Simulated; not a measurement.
# Si2Al2Li, a composed functional: a self-consistent calculation at fixed positions

Program: an electronic-structure code (development build), plane waves with its own PAW datasets. The cell is a known structure type with other elements put in, then strained and with its atoms displaced. It was generated, and needn't be a real material.

## Input

Lengths are in Å, energies in eV and positions fractional. Keys for the starting density, mixing and convergence are left out.

```yaml
crystal:
  lattice:
    - [0.061801, 3.880923, -0.049113]
    - [3.854819, 0.061801, -0.014149]
    - [1.975299, 2.030335, -4.563165]
  atoms:
    - { symbol: Si, position: [0.382794, 0.383354, 0.245885] }
    - { symbol: Si, position: [0.605623, 0.631884, 0.762086] }
    - { symbol: Al, position: [0.724188, 0.237882, 0.507116] }
    - { symbol: Al, position: [0.239197, 0.757421, 0.504384] }
    - { symbol: Li, position: [0.983701, 0.025024, 0.001593] }
kpoints:
  mp_grid: { grid: [5, 5, 4], shift: [0.0, 0.5, 0.0] }
magnetization:
  spin_polarized: false
scf:
  occupations: { method: fermi_dirac, width: 0.0406 }
  lower_state_search: "off"
hamiltonian:
  pseudopotentials: { kind: paw }
  xc:
    exchange: { pbe: { weight: 1.0, kappa: 1.228, mu: 0.1454 } }
    correlation: lda
basis:
  ecutwfc: 420
```

## Result

- Free energy: -2560.4601 eV per cell, -512.0920 eV per atom (its zero depends on the PAW datasets)
- Energy extrapolated to zero smearing: -2560.4570 eV per cell
- Valence electrons: 17
- k-points at the start of the run: 51
- Spin: not polarised

Electrons near each atom are the smooth valence density's integral over a sphere (radii in Å: Si 1.40, Al 1.40, Li 1.40). The spheres may overlap, only waves up to 11 Å⁻¹ are summed, and the values aren't ionic charges.

| Atom | Electrons |
|---|---|
| Si 1 | 4.20 |
| Si 2 | 4.21 |
| Al 3 | 3.00 |
| Al 4 | 2.99 |
| Li 5 | 2.70 |

Long-wave Fourier components of the smooth valence density, as its integral over the cell times exp(-iG·r), in electrons:

| h k l | d, Å | Re | Im |
|---|---|---|---|
| 0 0 1 | 4.530 | -0.63 | 0.08 |
| 1 0 1 | 3.599 | -0.31 | 0.17 |
| 0 1 1 | 3.555 | -0.67 | -0.15 |
| 0 1 0 | 3.537 | -0.30 | -0.20 |
| 1 0 0 | 3.533 | -0.73 | 0.11 |
| 1 1 1 | 2.778 | 2.86 | -0.29 |
| 1 -1 0 | 2.691 | 2.67 | 0.52 |
| 1 0 2 | 2.413 | 2.46 | 0.10 |
| 1 1 2 | 2.393 | 1.80 | -0.09 |
| 0 1 2 | 2.385 | 2.31 | -0.37 |
| 0 1 -1 | 2.369 | 2.29 | -0.27 |
| 1 0 -1 | 2.354 | 2.26 | 0.21 |
| 1 1 0 | 2.344 | 1.75 | -0.06 |
| 1 -1 1 | 2.327 | 1.56 | 0.40 |

This state isn't known to be the ground state.
